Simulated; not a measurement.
# Lu3Pd9, r2SCAN: a self-consistent calculation at fixed positions

Program: an electronic-structure code (development build), plane waves with its own PAW datasets. The cell is a slab in vacuum. It was generated, and needn't be a real material.

## Input

Lengths are in Å, energies in eV and positions fractional. Keys for the starting density, mixing and convergence are left out.

```yaml
crystal:
  lattice:
    - [3.951373, 0.0, 0.0]
    - [-0.003297, -3.951729, 0.0]
    - [0.0, 0.0, 20.085572]
  atoms:
    - { symbol: Lu, position: [0.991651, 0.997238, 0.047789] }
    - { symbol: Lu, position: [0.999131, 0.983306, 0.246916] }
    - { symbol: Lu, position: [0.957258, 0.983046, 0.438917] }
    - { symbol: Pd, position: [0.500938, 0.963431, 0.138971] }
    - { symbol: Pd, position: [0.470013, 0.979265, 0.344502] }
    - { symbol: Pd, position: [0.522971, 0.009153, 0.541415] }
    - { symbol: Pd, position: [0.0083, 0.497165, 0.148086] }
    - { symbol: Pd, position: [0.026536, 0.513149, 0.343148] }
    - { symbol: Pd, position: [0.003521, 0.534605, 0.546933] }
    - { symbol: Pd, position: [0.505416, 0.521031, 0.049785] }
    - { symbol: Pd, position: [0.477888, 0.500718, 0.248329] }
    - { symbol: Pd, position: [0.485764, 0.506239, 0.442207] }
kpoints:
  mp_grid: { grid: [5, 5, 1], shift: [0.5, 0.5, 0.0] }
magnetization:
  spin_polarized: false
scf:
  occupations: { method: fermi_dirac }
  lower_state_search: "off"
hamiltonian:
  pseudopotentials: { kind: paw }
  xc: r2scan
basis:
  ecutwfc: 500
```

## Result

- Free energy: -107109.2493 eV per cell, -8925.7708 eV per atom (its zero depends on the PAW datasets)
- Energy extrapolated to zero smearing: -107109.1600 eV per cell
- Valence electrons: 237
- k-points at the start of the run: 13
- Spin: not polarised

Electrons near each atom are the smooth valence density's integral over a sphere (radii in Å: Lu 1.40, Pd 1.40). The spheres may overlap, only waves up to 11 Å⁻¹ are summed, and the values aren't ionic charges.

| Atom | Electrons |
|---|---|
| Lu 1 | 23.02 |
| Lu 2 | 23.18 |
| Lu 3 | 23.18 |
| Pd 4 | 17.58 |
| Pd 5 | 17.64 |
| Pd 6 | 17.28 |
| Pd 7 | 17.53 |
| Pd 8 | 17.64 |
| Pd 9 | 17.22 |
| Pd 10 | 17.50 |
| Pd 11 | 17.55 |
| Pd 12 | 17.52 |

Long-wave Fourier components of the smooth valence density, as its integral over the cell times exp(-iG·r), in electrons:

| h k l | d, Å | Re | Im |
|---|---|---|---|
| 0 0 1 | 20.086 | -30.3 | -119 |
| 0 0 2 | 10.043 | 30.8 | -16.7 |
| 0 0 3 | 6.695 | -14.5 | -23.4 |
| 0 0 4 | 5.021 | 16.4 | -30.9 |
| 0 0 5 | 4.017 | -2.09 | -17.6 |
| 0 1 0 | 3.952 | 17.0 | 15.1 |
| 1 0 0 | 3.951 | 16.8 | -0.16 |
| 0 1 1 | 3.877 | 8.26 | -11.3 |
| 0 1 -1 | 3.877 | -7.21 | 6.92 |
| 1 0 1 | 3.877 | -4.40 | -11.3 |
| 1 0 -1 | 3.877 | 5.25 | 8.14 |
| 0 1 2 | 3.677 | 6.36 | 3.17 |
| 0 1 -2 | 3.677 | 4.59 | 0.30 |
| 1 0 2 | 3.677 | 2.76 | 9.13 |

This state isn't known to be the ground state.
